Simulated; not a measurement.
# CdWO6Sr2, a composed functional: a self-consistent calculation at fixed positions

Program: an electronic-structure code (development build), plane waves with its own PAW datasets. The cell is a known structure type with other elements put in, then strained and with its atoms displaced. It was generated, and needn't be a real material.

## Input

Lengths are in Å, energies in eV and positions fractional. Keys for the starting density, mixing and convergence are left out.

```yaml
crystal:
  lattice:
    - [-0.069153, 4.026084, 3.885206]
    - [4.06179, -0.082053, 3.898106]
    - [3.958685, 3.935879, 0.021052]
  atoms:
    - { symbol: Cd, position: [0.469965, 0.471182, 0.504047] }
    - { symbol: W, position: [0.977778, 0.995936, 0.965272] }
    - { symbol: O, position: [0.690015, 0.292524, 0.250138] }
    - { symbol: O, position: [0.2604, 0.71762, 0.299495] }
    - { symbol: O, position: [0.261457, 0.721919, 0.745137] }
    - { symbol: O, position: [0.73845, 0.307956, 0.688673] }
    - { symbol: O, position: [0.26362, 0.264927, 0.73025] }
    - { symbol: O, position: [0.747969, 0.712952, 0.298941] }
    - { symbol: Sr, position: [0.323165, 0.222165, 0.226769] }
    - { symbol: Sr, position: [0.750349, 0.734255, 0.774355] }
kpoints:
  mp_grid: { grid: [4, 4, 4], shift: [0.0, 0.5, 0.5] }
magnetization:
  spin_polarized: false
scf:
  occupations: { method: fermi_dirac }
  lower_state_search: "off"
hamiltonian:
  pseudopotentials: { kind: paw }
  xc: { exchange: slater, correlation: pbe }
basis:
  ecutwfc: 420
```

## Result

- Free energy: -28189.6617 eV per cell, -2818.9662 eV per atom (its zero depends on the PAW datasets)
- Energy extrapolated to zero smearing: -28189.6144 eV per cell
- Valence electrons: 90
- k-points at the start of the run: 32
- Spin: not polarised

Electrons near each atom are the smooth valence density's integral over a sphere (radii in Å: Cd 1.40, W 1.40, O 0.95, Sr 1.40). The spheres may overlap, only waves up to 11 Å⁻¹ are summed, and the values aren't ionic charges.

| Atom | Electrons |
|---|---|
| Cd 1 | 22.15 |
| W 2 | 12.37 |
| O 3 | 5.77 |
| O 4 | 5.78 |
| O 5 | 5.62 |
| O 6 | 5.65 |
| O 7 | 5.96 |
| O 8 | 5.59 |
| Sr 9 | 8.13 |
| Sr 10 | 8.06 |

Long-wave Fourier components of the smooth valence density, as its integral over the cell times exp(-iG·r), in electrons:

| h k l | d, Å | Re | Im |
|---|---|---|---|
| 0 1 0 | 4.670 | -12.6 | -2.43 |
| 1 0 0 | 4.649 | -12.7 | -1.32 |
| 1 1 1 | 4.548 | -6.99 | -1.92 |
| 0 0 1 | 4.516 | -10.5 | 2.50 |
| 0 1 1 | 4.042 | 22.9 | 2.64 |
| 1 0 1 | 4.019 | 22.6 | 8.70 |
| 1 1 0 | 3.881 | 21.6 | 8.15 |
| 1 -1 0 | 2.913 | 20.6 | -5.39 |
| 1 2 1 | 2.812 | 17.2 | 7.67 |
| 2 1 1 | 2.795 | 15.5 | 10.5 |
| 1 1 2 | 2.791 | 18.0 | 4.51 |
| 0 1 -1 | 2.789 | 20.8 | 1.51 |
| 1 0 -1 | 2.787 | 18.3 | -1.44 |
| 0 2 1 | 2.461 | -6.02 | -2.75 |

This state isn't known to be the ground state.
